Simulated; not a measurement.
# Th2Mg4, PBE: a self-consistent calculation at fixed positions

Program: an electronic-structure code (development build), plane waves with its own PAW datasets. The cell is disordered. It was generated, and needn't be a real material.

## Input

Lengths are in Å, energies in eV and positions fractional. Keys for the starting density, mixing and convergence are left out.

```yaml
crystal:
  lattice:
    - [5.523275, -0.098118, -0.293773]
    - [1.022064, 5.858165, -0.904107]
    - [1.626293, 0.036951, 5.422493]
  atoms:
    - { symbol: Th, position: [0.401288, 0.279707, 0.535723] }
    - { symbol: Th, position: [0.536241, 0.925524, 0.958322] }
    - { symbol: Mg, position: [0.871838, 0.446276, 0.907492] }
    - { symbol: Mg, position: [0.173724, 0.811708, 0.613003] }
    - { symbol: Mg, position: [0.787589, 0.761707, 0.378917] }
    - { symbol: Mg, position: [0.952556, 0.282899, 0.319265] }
kpoints:
  mp_grid: { grid: [4, 3, 4], shift: [0.0, 0.0, 0.5] }
magnetization:
  spin_polarized: false
scf:
  occupations: { method: fermi_dirac }
  lower_state_search: "off"
hamiltonian:
  pseudopotentials: { kind: paw }
  xc: pbe
basis:
  ecutwfc: 420
```

## Result

- Free energy: -34159.2186 eV per cell, -5693.2031 eV per atom (its zero depends on the PAW datasets)
- Energy extrapolated to zero smearing: -34159.1135 eV per cell
- Valence electrons: 64
- k-points at the start of the run: 24
- Spin: not polarised

Electrons near each atom are the smooth valence density's integral over a sphere (radii in Å: Th 1.40, Mg 1.40). The spheres may overlap, only waves up to 11 Å⁻¹ are summed, and the values aren't ionic charges.

| Atom | Electrons |
|---|---|
| Th 1 | 8.55 |
| Th 2 | 8.50 |
| Mg 3 | 8.94 |
| Mg 4 | 8.95 |
| Mg 5 | 8.97 |
| Mg 6 | 9.02 |

Long-wave Fourier components of the smooth valence density, as its integral over the cell times exp(-iG·r), in electrons:

| h k l | d, Å | Re | Im |
|---|---|---|---|
| 0 1 0 | 5.885 | -0.07 | 0.82 |
| 0 0 1 | 5.453 | -9.45 | 0.48 |
| 1 0 0 | 5.281 | 5.99 | 6.69 |
| 1 0 1 | 4.393 | 5.94 | 3.20 |
| 1 1 0 | 4.357 | -11.7 | -7.90 |
| 0 1 -1 | 4.293 | 2.66 | -1.55 |
| 0 1 1 | 3.760 | -6.82 | -2.34 |
| 1 -1 0 | 3.609 | -8.16 | -4.10 |
| 1 1 1 | 3.607 | -8.76 | -4.68 |
| 1 -1 1 | 3.440 | -1.88 | -3.13 |
| 1 0 -1 | 3.387 | -11.9 | 11.5 |
| 1 1 -1 | 3.232 | -3.12 | -15.1 |
| 0 2 0 | 2.943 | -14.0 | 17.1 |
| 1 2 0 | 2.803 | -6.18 | 6.41 |

This state isn't known to be the ground state.
